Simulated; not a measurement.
# Sn2Gd2Ti2, a composed functional: a self-consistent calculation at fixed positions

Program: an electronic-structure code (development build), plane waves with its own PAW datasets. The cell is a known structure type with other elements put in, at an estimated volume. It was generated, and needn't be a real material.

## Input

Lengths are in Å, energies in eV and positions fractional. Keys for the starting density, mixing and convergence are left out.

```yaml
crystal:
  lattice:
    - [4.30804467, 0.0, 0.0]
    - [0.0, 4.30804467, 0.0]
    - [0.0, 0.0, 8.10856611]
  atoms:
    - { symbol: Sn, position: [0.25, 0.25, 0.253] }
    - { symbol: Sn, position: [0.75, 0.75, 0.747] }
    - { symbol: Gd, position: [0.25, 0.25, 0.658] }
    - { symbol: Gd, position: [0.75, 0.75, 0.342] }
    - { symbol: Ti, position: [0.75, 0.25, 0.0] }
    - { symbol: Ti, position: [0.25, 0.75, 0.0] }
kpoints:
  mp_grid: { grid: [4, 4, 3], shift: [0.0, 0.0, 0.0] }
magnetization:
  spin_polarized: false
scf:
  occupations: { method: fermi_dirac }
  lower_state_search: "off"
hamiltonian:
  pseudopotentials: { kind: paw }
  xc: { exchange: { rpbe: 0.41, pbe: 0.59 }, correlation: lyp }
basis:
  ecutwfc: 420
```

## Result

- Free energy: -35698.2616 eV per cell, -5949.7103 eV per atom (its zero depends on the PAW datasets)
- Energy extrapolated to zero smearing: -35697.6202 eV per cell
- Valence electrons: 88
- k-points at the start of the run: 12
- Spin: not polarised

Electrons near each atom are the smooth valence density's integral over a sphere (radii in Å: Sn 1.40, Gd 1.40, Ti 1.40). The spheres may overlap, only waves up to 11 Å⁻¹ are summed, and the values aren't ionic charges.

| Atom | Electrons |
|---|---|
| Sn 1 | 12.52 |
| Sn 2 | 12.52 |
| Gd 3 | 15.86 |
| Gd 4 | 15.86 |
| Ti 5 | 10.71 |
| Ti 6 | 10.71 |

Long-wave Fourier components of the smooth valence density, as its integral over the cell times exp(-iG·r), in electrons:

| h k l | d, Å | Re | Im |
|---|---|---|---|
| 0 0 1 | 8.109 | 3.76 | 0.00 |
| 0 0 2 | 4.054 | -13.2 | 0.00 |
| 0 1 1 | 3.804 | 1.33 | 0.00 |
| 0 1 -1 | 3.804 | -1.33 | 0.00 |
| 1 0 1 | 3.804 | 1.33 | 0.00 |
| 1 0 -1 | 3.804 | -1.33 | 0.00 |
| 1 1 0 | 3.046 | -23.3 | 0.00 |
| 1 -1 0 | 3.046 | 23.3 | 0.00 |
| 0 1 2 | 2.952 | -18.3 | 0.00 |
| 0 1 -2 | 2.952 | 18.3 | 0.00 |
| 1 0 2 | 2.952 | -18.3 | 0.00 |
| 1 0 -2 | 2.952 | 18.3 | 0.00 |
| 1 1 1 | 2.852 | 25.3 | 0.00 |
| 1 1 -1 | 2.852 | 25.3 | 0.00 |

A later search on this cell and these settings reached a state 21 meV per atom lower, so the state above isn't the ground state.
